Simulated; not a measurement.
# I, a composed functional: a self-consistent calculation at fixed positions

Program: an electronic-structure code (development build), plane waves with its own PAW datasets. The system is an isolated atom, molecule or cluster in a periodic box.

## Input

Lengths are in Å, energies in eV and positions fractional. Keys for the starting density, mixing and convergence are left out.

```yaml
crystal:
  lattice:
    - [10.215868, 0.0, 0.0]
    - [0.0, 11.901358, 0.0]
    - [0.0, 0.0, 10.128452]
  atoms:
    - { symbol: I, position: [0.579054, 0.91953, 0.82508] }
kpoints:
  mp_grid: { grid: [1, 1, 1], shift: [0.0, 0.0, 0.0] }
magnetization:
  spin_polarized: false
scf:
  occupations: { method: fermi_dirac, width: 0.0136 }
  lower_state_search: "off"
hamiltonian:
  pseudopotentials: { kind: paw }
  xc: { exchange: { slater: 0.75, rpbe: 0.25 }, correlation: pbe }
basis:
  ecutwfc: 420
```

## Result

- Free energy: -7349.6389 eV per cell, -7349.6389 eV per atom (its zero depends on the PAW datasets)
- Energy extrapolated to zero smearing: -7349.6205 eV per cell
- Valence electrons: 17
- k-points at the start of the run: 1
- Spin: not polarised

Electrons near each atom are the smooth valence density's integral over a sphere (radii in Å: I 1.40). The spheres may overlap, only waves up to 11 Å⁻¹ are summed, and the values aren't ionic charges.

| Atom | Electrons |
|---|---|
| I 1 | 14.89 |

Long-wave Fourier components of the smooth valence density, as its integral over the cell times exp(-iG·r), in electrons:

| h k l | d, Å | Re | Im |
|---|---|---|---|
| 0 1 0 | 11.901 | 14.3 | 7.91 |
| 1 0 0 | 10.216 | -14.2 | 7.67 |
| 0 0 1 | 10.129 | 7.31 | 14.3 |
| 1 1 0 | 7.752 | -15.5 | -0.14 |
| 1 -1 0 | 7.752 | -8.33 | 13.0 |
| 0 1 1 | 7.713 | -0.52 | 15.5 |
| 0 1 -1 | 7.713 | 12.8 | -8.65 |
| 1 0 1 | 7.193 | -12.6 | -8.65 |
| 1 0 -1 | 7.193 | 0.38 | 15.2 |
| 1 1 1 | 6.156 | -6.56 | -13.2 |
| 1 1 -1 | 6.156 | -6.79 | 13.0 |
| 1 -1 1 | 6.156 | -14.6 | -1.42 |
| 1 -1 -1 | 6.156 | 7.44 | 12.7 |
| 0 2 0 | 5.951 | 7.73 | 12.3 |

This state isn't known to be the ground state.
